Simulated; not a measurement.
# Bi4Fe4O12, PBE +U: a self-consistent calculation at fixed positions

Program: an electronic-structure code (development build), plane waves with its own PAW datasets. The cell matches entry 4501315 of the Crystallography Open Database, at 1.030 times its volume per atom.

## Input

Lengths are in Å, energies in eV and positions fractional. Keys for the starting density, mixing and convergence are left out.

```yaml
crystal:
  lattice:
    - [2.8091728, 1.62187252, 4.65713235]
    - [-2.8091728, 1.62187252, 4.65713235]
    - [0.0, -6.48751027, 9.31426469]
  atoms:
    - { symbol: Bi, position: [0.0006, 0.0006, 0.0003] }
    - { symbol: Bi, position: [0.0006, 0.0006, 0.5003] }
    - { symbol: Bi, position: [0.5006, 0.5006, 0.2503] }
    - { symbol: Bi, position: [0.5006, 0.5006, 0.7503] }
    - { symbol: Fe, position: [0.2207, 0.2207, 0.11035] }
    - { symbol: Fe, position: [0.2207, 0.2207, 0.61035] }
    - { symbol: Fe, position: [0.7207, 0.7207, 0.36035] }
    - { symbol: Fe, position: [0.7207, 0.7207, 0.86035] }
    - { symbol: O, position: [0.4017, 0.5261, 0.468] }
    - { symbol: O, position: [0.4017, 0.5261, 0.968] }
    - { symbol: O, position: [0.936, 0.4017, 0.26305] }
    - { symbol: O, position: [0.936, 0.4017, 0.76305] }
    - { symbol: O, position: [0.5261, 0.936, 0.20085] }
    - { symbol: O, position: [0.5261, 0.936, 0.70085] }
    - { symbol: O, position: [0.436, 0.0261, 0.45085] }
    - { symbol: O, position: [0.436, 0.0261, 0.95085] }
    - { symbol: O, position: [0.0261, 0.9017, 0.218] }
    - { symbol: O, position: [0.0261, 0.9017, 0.718] }
    - { symbol: O, position: [0.9017, 0.436, 0.01305] }
    - { symbol: O, position: [0.9017, 0.436, 0.51305] }
kpoints:
  mp_grid: { grid: [4, 4, 2], shift: [0.0, 0.0, 0.5] }
magnetization:
  spin_polarized: true
scf:
  occupations: { method: gaussian, width: 0.0158 }
hamiltonian:
  pseudopotentials: { kind: paw }
  xc: pbe
  hubbard:
    projectors: all-electron-ortho-atomic
    sites: [{ species: Fe, l: d, u_eff: 6.7 }]
basis:
  ecutwfc: 420
```

## Result

- Free energy: -74301.6331 eV per cell, -3715.0817 eV per atom (its zero depends on the PAW datasets)
- Energy extrapolated to zero smearing: -74301.6331 eV per cell
- Valence electrons: 196
- k-points at the start of the run: 16 (the crystal's symmetry wasn't imposed)
- Spin: collinear
- Total spin moment of the cell: about 0.0 μB

Electrons near each atom are the smooth valence density's integral over a sphere (radii in Å: Bi 1.40, Fe 1.40, O 0.95). The spheres may overlap, only waves up to 11 Å⁻¹ are summed, and the values aren't ionic charges. The spin moments are the program's own, from other spheres that don't overlap.

| Atom | Electrons | Spin moment, μB |
|---|---|---|
| Bi 1 | 12.62 | 0.00 |
| Bi 2 | 12.62 | 0.00 |
| Bi 3 | 12.62 | 0.00 |
| Bi 4 | 12.62 | 0.00 |
| Fe 5 | 15.66 | 3.93 |
| Fe 6 | 15.66 | 3.93 |
| Fe 7 | 15.66 | -3.93 |
| Fe 8 | 15.66 | -3.93 |
| O 9 | 5.68 | 0.03 |
| O 10 | 5.68 | 0.03 |
| O 11 | 5.68 | 0.03 |
| O 12 | 5.68 | 0.03 |
| O 13 | 5.68 | 0.03 |
| O 14 | 5.68 | 0.03 |
| O 15 | 5.68 | -0.03 |
| O 16 | 5.68 | -0.03 |
| O 17 | 5.68 | -0.03 |
| O 18 | 5.68 | -0.03 |
| O 19 | 5.68 | -0.03 |
| O 20 | 5.68 | -0.03 |

Long-wave Fourier components of the smooth valence density, as its integral over the cell times exp(-iG·r), in electrons:

| h k l | d, Å | Re | Im |
|---|---|---|---|
| 0 1 2 | 3.993 | -19.7 | -31.9 |
| 1 0 2 | 3.993 | -19.7 | -31.9 |
| 1 1 0 | 3.993 | -19.7 | -31.9 |
| 1 1 4 | 2.837 | 51.7 | 16.9 |
| 2 1 2 | 2.837 | 51.7 | 16.9 |
| 1 2 2 | 2.837 | 51.7 | 16.9 |
| 1 -1 0 | 2.809 | 52.8 | 0.00 |
| 0 1 -2 | 2.809 | 52.8 | 0.00 |
| 1 0 -2 | 2.809 | 52.8 | 0.00 |
| 0 1 4 | 2.405 | -16.7 | 14.4 |
| 1 0 4 | 2.405 | 16.7 | -14.4 |
| 2 0 2 | 2.405 | -16.7 | 14.4 |
| 0 2 2 | 2.405 | 16.7 | -14.4 |
| 1 2 0 | 2.405 | -16.7 | 14.4 |

This state isn't known to be the ground state.
